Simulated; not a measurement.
# Ag4O4Rb4, PBE: a self-consistent calculation at fixed positions

Program: an electronic-structure code (development build), plane waves with its own PAW datasets. The cell matches entry 1509490 of the Crystallography Open Database, at 1.012 times its volume per atom.

## Input

Lengths are in Å, energies in eV and positions fractional. Keys for the starting density, mixing and convergence are left out.

```yaml
crystal:
  lattice:
    - [0.0, 0.0, 5.692042]
    - [5.031986, -5.031986, 2.846021]
    - [5.031986, 5.031986, -2.846021]
  atoms:
    - { symbol: Ag, position: [0.1457, 0.0, 0.2914] }
    - { symbol: Ag, position: [0.1457, 0.7086, 0.0] }
    - { symbol: Ag, position: [0.8543, 1.0, 0.7086] }
    - { symbol: Ag, position: [0.8543, 0.2914, 0.0] }
    - { symbol: O, position: [0.0, 0.2893, 0.2893] }
    - { symbol: O, position: [0.2893, 0.7107, 0.2893] }
    - { symbol: O, position: [0.0, 0.7107, 0.7107] }
    - { symbol: O, position: [0.7107, 0.2893, 0.7107] }
    - { symbol: Rb, position: [0.1837, 0.3163, 0.6837] }
    - { symbol: Rb, position: [0.5, 0.3163, 0.3163] }
    - { symbol: Rb, position: [0.8163, 0.6837, 0.3163] }
    - { symbol: Rb, position: [0.5, 0.6837, 0.6837] }
kpoints:
  mp_grid: { grid: [4, 3, 3], shift: [0.5, 0.5, 0.5] }
magnetization:
  spin_polarized: false
scf:
  occupations: { method: fermi_dirac }
  lower_state_search: "off"
hamiltonian:
  pseudopotentials: { kind: paw }
  xc: pbe
basis:
  ecutwfc: 420
```

## Result

- Free energy: -45700.6576 eV per cell, -3808.3881 eV per atom (its zero depends on the PAW datasets)
- Energy extrapolated to zero smearing: -45700.6575 eV per cell
- Valence electrons: 136
- k-points at the start of the run: 12
- Spin: not polarised

Electrons near each atom are the smooth valence density's integral over a sphere (radii in Å: Ag 1.40, O 0.95, Rb 1.40). The spheres may overlap, only waves up to 11 Å⁻¹ are summed, and the values aren't ionic charges.

| Atom | Electrons |
|---|---|
| Ag 1 | 18.20 |
| Ag 2 | 18.20 |
| Ag 3 | 18.20 |
| Ag 4 | 18.20 |
| O 5 | 5.59 |
| O 6 | 5.59 |
| O 7 | 5.59 |
| O 8 | 5.59 |
| Rb 9 | 7.50 |
| Rb 10 | 7.50 |
| Rb 11 | 7.50 |
| Rb 12 | 7.50 |

Long-wave Fourier components of the smooth valence density, as the integral over the cell of the density times exp(-iG·r), in electrons:

| h k l | d, Å | Re | Im |
|---|---|---|---|
| 0 0 1 | 7.116 | 7.94 | 0.00 |
| 0 1 0 | 7.116 | 7.94 | 0.00 |
| 0 1 1 | 5.032 | -11.1 | 0.00 |
| 0 1 -1 | 5.032 | -11.1 | 0.00 |
| 1 0 0 | 4.955 | 40.1 | 0.00 |
| 1 0 -1 | 4.955 | 40.1 | 0.00 |
| 1 1 0 | 4.955 | 40.1 | 0.00 |
| 1 1 -1 | 4.955 | 40.1 | 0.00 |
| 0 0 2 | 3.558 | -27.4 | 0.00 |
| 0 2 0 | 3.558 | -27.4 | 0.00 |
| 1 0 1 | 3.530 | -9.04 | 0.00 |
| 1 0 -2 | 3.530 | -9.04 | 0.00 |
| 1 1 1 | 3.530 | -9.04 | 0.00 |
| 1 1 -2 | 3.530 | -9.04 | 0.00 |

This state isn't known to be the ground state.
